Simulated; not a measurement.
# Rh3In3Sm3, PBE: a self-consistent calculation at fixed positions

Program: an electronic-structure code (development build), plane waves with its own PAW datasets. The cell is a known structure type with other elements put in, then strained and with its atoms displaced. It was generated, and needn't be a real material.

## Input

Lengths are in Å, energies in eV and positions fractional. Keys for the starting density, mixing and convergence are left out.

```yaml
crystal:
  lattice:
    - [7.482622, -0.031478, -0.026622]
    - [-3.768571, 6.486877, -0.000406]
    - [-0.013975, -0.008315, 3.924728]
  atoms:
    - { symbol: Rh, position: [0.323301, 0.669749, 0.988053] }
    - { symbol: Rh, position: [0.673867, 0.340975, 0.033142] }
    - { symbol: Rh, position: [0.000176, 0.988544, 0.492678] }
    - { symbol: In, position: [0.261572, 0.000353, 0.974354] }
    - { symbol: In, position: [0.758159, 0.76486, 0.006054] }
    - { symbol: In, position: [0.988295, 0.238821, 0.977805] }
    - { symbol: Sm, position: [0.602458, 0.013109, 0.487709] }
    - { symbol: Sm, position: [0.415269, 0.403718, 0.465078] }
    - { symbol: Sm, position: [0.004505, 0.578182, 0.524948] }
kpoints:
  mp_grid: { grid: [3, 3, 5], shift: [0.5, 0.0, 0.0] }
magnetization:
  spin_polarized: false
scf:
  occupations: { method: fermi_dirac }
  lower_state_search: "off"
hamiltonian:
  pseudopotentials: { kind: paw }
  xc: pbe
basis:
  ecutwfc: 420
```

## Result

- Free energy: -60728.2552 eV per cell, -6747.5839 eV per atom (its zero depends on the PAW datasets)
- Energy extrapolated to zero smearing: -60727.1161 eV per cell
- Valence electrons: 138
- k-points at the start of the run: 23
- Spin: not polarised

Electrons near each atom are the smooth valence density's integral over a sphere (radii in Å: Rh 1.40, In 1.40, Sm 1.40). The spheres may overlap, only waves up to 11 Å⁻¹ are summed, and the values aren't ionic charges.

| Atom | Electrons |
|---|---|
| Rh 1 | 16.26 |
| Rh 2 | 16.32 |
| Rh 3 | 16.42 |
| In 4 | 11.67 |
| In 5 | 11.68 |
| In 6 | 11.67 |
| Sm 7 | 13.79 |
| Sm 8 | 13.76 |
| Sm 9 | 13.81 |

Long-wave Fourier components of the smooth valence density, as its integral over the cell times exp(-iG·r), in electrons:

| h k l | d, Å | Re | Im |
|---|---|---|---|
| 1 -1 0 | 6.501 | -0.76 | -1.13 |
| 0 1 0 | 6.471 | 3.13 | -0.86 |
| 1 0 0 | 6.454 | 3.50 | 1.59 |
| 0 0 1 | 3.925 | 8.11 | -1.39 |
| 1 -2 0 | 3.751 | 17.8 | 2.76 |
| 2 -1 0 | 3.741 | 12.9 | 0.79 |
| 1 1 0 | 3.724 | 16.8 | 5.34 |
| 1 -1 -1 | 3.366 | -7.44 | 3.78 |
| 1 0 -1 | 3.366 | -12.0 | -5.43 |
| 0 1 -1 | 3.362 | -4.29 | 0.03 |
| 1 -1 1 | 3.354 | -11.0 | -2.31 |
| 0 1 1 | 3.349 | -10.8 | 2.81 |
| 1 0 1 | 3.341 | -4.06 | 4.81 |
| 2 -2 0 | 3.251 | 12.4 | -3.06 |

This state isn't known to be the ground state.
